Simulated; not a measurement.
# Bi2Co4ClEu, BLYP: a self-consistent calculation at fixed positions

Program: an electronic-structure code (development build), plane waves with its own PAW datasets. The cell is a known structure type with other elements put in, at an estimated volume. It was generated, and needn't be a real material.

## Input

Lengths are in Å, energies in eV and positions fractional. Keys for the starting density, mixing and convergence are left out.

```yaml
crystal:
  lattice:
    - [3.986471, 0.0, 0.0]
    - [0.0, 3.986471, 0.0]
    - [0.0, 0.0, 9.176239]
  atoms:
    - { symbol: Bi, position: [0.5, 0.5, 0.7172] }
    - { symbol: Bi, position: [0.5, 0.5, 0.2828] }
    - { symbol: Co, position: [0.5, 0.0, 0.842] }
    - { symbol: Co, position: [0.0, 0.5, 0.842] }
    - { symbol: Co, position: [0.5, 0.0, 0.158] }
    - { symbol: Co, position: [0.0, 0.5, 0.158] }
    - { symbol: Cl, position: [0.0, 0.0, 0.5] }
    - { symbol: Eu, position: [0.0, 0.0, 0.0] }
kpoints:
  mp_grid: { grid: [5, 5, 2], shift: [0.5, 0.5, 0.0] }
magnetization:
  spin_polarized: false
scf:
  occupations: { method: fermi_dirac, width: 0.0247 }
  lower_state_search: "off"
hamiltonian:
  pseudopotentials: { kind: paw }
  xc: blyp
basis:
  ecutwfc: 420
```

## Result

- Free energy: -55246.2754 eV per cell, -6905.7844 eV per atom (its zero depends on the PAW datasets)
- Energy extrapolated to zero smearing: -55246.2597 eV per cell
- Valence electrons: 122
- k-points at the start of the run: 12
- Spin: not polarised

Electrons near each atom are the smooth valence density's integral over a sphere (radii in Å: Bi 1.40, Co 1.39, Cl 1.28, Eu 1.40). The spheres may overlap, only waves up to 11 Å⁻¹ are summed, and the values aren't ionic charges.

| Atom | Electrons |
|---|---|
| Bi 1 | 13.34 |
| Bi 2 | 13.34 |
| Co 3 | 17.23 |
| Co 4 | 17.23 |
| Co 5 | 17.23 |
| Co 6 | 17.23 |
| Cl 7 | 6.17 |
| Eu 8 | 15.62 |

Long-wave Fourier components of the smooth valence density, as its integral over the cell times exp(-iG·r), in electrons:

| h k l | d, Å | Re | Im |
|---|---|---|---|
| 0 0 1 | 9.176 | 39.4 | 0.00 |
| 0 0 2 | 4.588 | -25.8 | 0.00 |
| 0 1 0 | 3.986 | -3.32 | 0.00 |
| 1 0 0 | 3.986 | -3.32 | 0.00 |
| 0 1 1 | 3.656 | 10.6 | 0.00 |
| 0 1 -1 | 3.656 | 10.6 | 0.00 |
| 1 0 1 | 3.656 | 10.6 | 0.00 |
| 1 0 -1 | 3.656 | 10.6 | 0.00 |
| 0 0 3 | 3.059 | -35.1 | 0.00 |
| 0 1 2 | 3.009 | 27.8 | 0.00 |
| 0 1 -2 | 3.009 | 27.8 | 0.00 |
| 1 0 2 | 3.009 | 27.8 | 0.00 |
| 1 0 -2 | 3.009 | 27.8 | 0.00 |
| 1 1 0 | 2.819 | -22.0 | 0.00 |

This state isn't known to be the ground state.
